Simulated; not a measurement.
# Zr2Ti2As2S2TlCo2, r2SCAN: a self-consistent calculation at fixed positions

Program: an electronic-structure code (development build), plane waves with its own PAW datasets. The cell is a stack of two films. It was generated, and needn't be a real material.

## Input

Lengths are in Å, energies in eV and positions fractional. Keys for the starting density, mixing and convergence are left out.

```yaml
crystal:
  lattice:
    - [3.696404, 0.005647, -0.129553]
    - [-0.005647, -3.755538, -0.102158]
    - [-0.505346, 0.398489, 14.944189]
  atoms:
    - { symbol: Zr, position: [0.866242, 0.523493, 0.13066] }
    - { symbol: Zr, position: [0.298027, 0.950059, 0.253923] }
    - { symbol: Ti, position: [0.871833, 0.982104, 0.43488] }
    - { symbol: Ti, position: [0.286383, 0.484381, 0.430579] }
    - { symbol: As, position: [0.792991, 0.436375, 0.306994] }
    - { symbol: As, position: [0.308841, 0.876902, 0.044727] }
    - { symbol: S, position: [0.704733, 0.054795, 0.915803] }
    - { symbol: S, position: [0.829662, 0.052807, 0.646266] }
    - { symbol: Tl, position: [0.264688, 0.622351, 0.787476] }
    - { symbol: Co, position: [0.328393, 0.128001, 0.591443] }
    - { symbol: Co, position: [0.768866, 0.619001, 0.575378] }
kpoints:
  mp_grid: { grid: [5, 5, 2], shift: [0.0, 0.5, 0.0] }
magnetization:
  spin_polarized: false
scf:
  occupations: { method: fermi_dirac }
  lower_state_search: "off"
hamiltonian:
  pseudopotentials: { kind: paw }
  xc: r2scan
basis:
  ecutwfc: 500
```

## Result

- Free energy: -46663.5512 eV per cell, -4242.1410 eV per atom (its zero depends on the PAW datasets)
- Energy extrapolated to zero smearing: -46663.4059 eV per cell
- Valence electrons: 137
- k-points at the start of the run: 26
- Spin: not polarised

Electrons near each atom are the smooth valence density's integral over a sphere (radii in Å: Zr 1.40, Ti 1.40, As 1.40, S 1.32, Tl 1.40, Co 1.39). The spheres may overlap, only waves up to 11 Å⁻¹ are summed, and the values aren't ionic charges.

| Atom | Electrons |
|---|---|
| Zr 1 | 10.10 |
| Zr 2 | 10.17 |
| Ti 3 | 11.14 |
| Ti 4 | 11.16 |
| As 5 | 14.63 |
| As 6 | 14.04 |
| S 7 | 5.09 |
| S 8 | 6.23 |
| Tl 9 | 11.20 |
| Co 10 | 17.27 |
| Co 11 | 17.25 |

Long-wave Fourier components of the smooth valence density, as its integral over the cell times exp(-iG·r), in electrons:

| h k l | d, Å | Re | Im |
|---|---|---|---|
| 0 0 1 | 14.901 | -29.3 | -11.0 |
| 0 0 2 | 7.450 | 11.5 | -14.8 |
| 0 0 3 | 4.967 | 4.97 | 9.67 |
| 0 1 0 | 3.751 | -2.66 | 10.1 |
| 0 0 4 | 3.725 | -9.13 | -29.7 |
| 1 0 0 | 3.690 | 0.56 | -3.82 |
| 0 1 -1 | 3.685 | 8.57 | 5.68 |
| 1 0 -1 | 3.641 | -10.7 | -3.66 |
| 0 1 1 | 3.592 | 4.80 | 15.4 |
| 1 0 1 | 3.525 | 4.34 | -18.1 |
| 0 1 -2 | 3.426 | 8.37 | 11.2 |
| 1 0 -2 | 3.401 | -1.38 | -4.85 |
| 0 1 2 | 3.280 | 15.8 | -3.38 |
| 1 0 2 | 3.220 | -4.86 | 3.09 |

This state isn't known to be the ground state.
